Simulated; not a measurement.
# Ge2Cl6Rb2, r2SCAN: a self-consistent calculation at fixed positions

Program: an electronic-structure code (development build), plane waves with its own PAW datasets. The cell is strained, with displaced atoms. It was generated, and needn't be a real material.

## Input

Lengths are in Å, energies in eV and positions fractional. Keys for the starting density, mixing and convergence are left out.

```yaml
crystal:
  lattice:
    - [8.118651, 0.067541, -0.093318]
    - [0.058688, 6.953002, 0.057342]
    - [-1.723459, 0.032184, 5.720797]
  atoms:
    - { symbol: Ge, position: [0.12206, 0.266624, 0.075891] }
    - { symbol: Ge, position: [0.873116, 0.745896, 0.927442] }
    - { symbol: Cl, position: [0.130776, 0.256246, 0.650619] }
    - { symbol: Cl, position: [0.86396, 0.738274, 0.342853] }
    - { symbol: Cl, position: [0.327237, 0.027851, 0.198786] }
    - { symbol: Cl, position: [0.705292, 0.526853, 0.830837] }
    - { symbol: Cl, position: [0.671257, 0.030772, 0.820831] }
    - { symbol: Cl, position: [0.314339, 0.513962, 0.203004] }
    - { symbol: Rb, position: [0.711201, 0.270284, 0.313741] }
    - { symbol: Rb, position: [0.288719, 0.756138, 0.672539] }
kpoints:
  mp_grid: { grid: [3, 3, 3], shift: [0.0, 0.0, 0.5] }
magnetization:
  spin_polarized: false
scf:
  occupations: { method: fermi_dirac }
  lower_state_search: "off"
hamiltonian:
  pseudopotentials: { kind: paw }
  xc: r2scan
basis:
  ecutwfc: 500
```

## Result

- Free energy: -21677.2827 eV per cell, -2167.7283 eV per atom (its zero depends on the PAW datasets)
- Energy extrapolated to zero smearing: -21677.2827 eV per cell
- Valence electrons: 88
- k-points at the start of the run: 14
- Spin: not polarised

Electrons near each atom are the smooth valence density's integral over a sphere (radii in Å: Ge 1.40, Cl 1.28, Rb 1.40). The spheres may overlap, only waves up to 11 Å⁻¹ are summed, and the values aren't ionic charges.

| Atom | Electrons |
|---|---|
| Ge 1 | 12.64 |
| Ge 2 | 12.91 |
| Cl 3 | 6.18 |
| Cl 4 | 6.20 |
| Cl 5 | 6.23 |
| Cl 6 | 6.38 |
| Cl 7 | 6.20 |
| Cl 8 | 6.23 |
| Rb 9 | 7.44 |
| Rb 10 | 7.43 |

Long-wave Fourier components of the smooth valence density, as its integral over the cell times exp(-iG·r), in electrons:

| h k l | d, Å | Re | Im |
|---|---|---|---|
| 1 0 0 | 7.745 | 12.9 | 0.64 |
| 0 1 0 | 6.952 | -2.97 | -0.59 |
| 0 0 1 | 5.700 | 18.0 | -1.38 |
| 1 0 -1 | 5.433 | 16.7 | 1.92 |
| 1 1 0 | 5.228 | -15.6 | -0.49 |
| 1 -1 0 | 5.121 | 9.74 | -0.88 |
| 0 1 1 | 4.444 | -13.6 | 1.56 |
| 0 1 -1 | 4.372 | 11.7 | -2.07 |
| 1 -1 -1 | 4.283 | 14.4 | 1.03 |
| 1 1 -1 | 4.278 | -17.0 | 0.94 |
| 1 0 1 | 4.048 | 1.20 | 2.79 |
| 2 0 0 | 3.873 | -22.6 | 0.86 |
| 2 0 -1 | 3.771 | -5.54 | -0.57 |
| 1 1 1 | 3.533 | -14.3 | 0.77 |

This state isn't known to be the ground state.
